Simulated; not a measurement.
# SnSe4Na2Hg, HSE06: a self-consistent calculation at fixed positions

Program: an electronic-structure code (development build), plane waves with its own PAW datasets. The cell is a known structure type with other elements put in, then strained and with its atoms displaced. It was generated, and needn't be a real material.

## Input

Lengths are in Å, energies in eV and positions fractional. Keys for the starting density, mixing and convergence are left out.

```yaml
crystal:
  lattice:
    - [-0.005055, 6.323052, 0.068563]
    - [5.70664, -0.005055, -0.220411]
    - [3.066672, 3.091845, -6.081125]
  atoms:
    - { symbol: Sn, position: [0.544837, 0.557906, 0.946088] }
    - { symbol: Se, position: [0.434142, 0.453241, 0.674655] }
    - { symbol: Se, position: [0.672402, 0.050548, 0.259766] }
    - { symbol: Se, position: [0.864441, 0.835215, 0.713828] }
    - { symbol: Se, position: [0.145364, 0.644183, 0.22358] }
    - { symbol: Na, position: [0.71449, 0.292692, 0.51137] }
    - { symbol: Na, position: [0.301391, 0.769001, 0.483314] }
    - { symbol: Hg, position: [0.984368, 0.030505, 0.972894] }
kpoints:
  mp_grid: { grid: [2, 2, 2], shift: [0, 0, 0] }
magnetization:
  spin_polarized: false
scf:
  occupations: { method: fermi_dirac }
hamiltonian:
  pseudopotentials: { kind: paw }
  xc: hse06
basis:
  ecutwfc: 420
```

## Result

The hybrid ran on the mesh above. Its free energy and density were then corrected to a 3×4×3 mesh, by adding the change that a PBE run showed between the two meshes.

- Free energy: -44699.4671 eV per cell, -5587.4334 eV per atom (its zero depends on the PAW datasets)
- Valence electrons: 116
- k-points at the start of the run: 8
- Spin: not polarised

Electrons near each atom are the smooth valence density's integral over a sphere (radii in Å: Sn 1.40, Se 1.40, Na 1.40, Hg 1.40). The spheres may overlap, only waves up to 11 Å⁻¹ are summed, and the values aren't ionic charges.

| Atom | Electrons |
|---|---|
| Sn 1 | 12.45 |
| Se 2 | 15.22 |
| Se 3 | 15.21 |
| Se 4 | 15.48 |
| Se 5 | 14.96 |
| Na 6 | 8.70 |
| Na 7 | 8.90 |
| Hg 8 | 18.62 |

Long-wave Fourier components of the smooth valence density, as its integral over the cell times exp(-iG·r), in electrons:

| h k l | d, Å | Re | Im |
|---|---|---|---|
| 0 0 1 | 5.991 | 3.97 | 4.80 |
| 1 0 0 | 5.643 | 0.08 | 11.4 |
| 1 0 1 | 5.542 | 9.81 | -3.09 |
| 0 1 1 | 5.299 | 8.82 | -9.15 |
| 0 1 0 | 5.001 | 3.19 | 15.3 |
| 1 -1 0 | 4.232 | 14.2 | 11.7 |
| 1 1 1 | 4.230 | 13.1 | 0.01 |
| 1 -1 -1 | 3.577 | 16.6 | -42.9 |
| 1 1 2 | 3.524 | 47.5 | -43.8 |
| 1 0 -1 | 3.411 | 19.4 | 5.45 |
| 1 1 0 | 3.391 | 40.1 | 31.9 |
| 0 1 2 | 3.391 | 3.78 | -2.03 |
| 1 -1 1 | 3.348 | 33.1 | 52.6 |
| 1 0 2 | 3.344 | -3.30 | -1.86 |

This state isn't known to be the ground state.
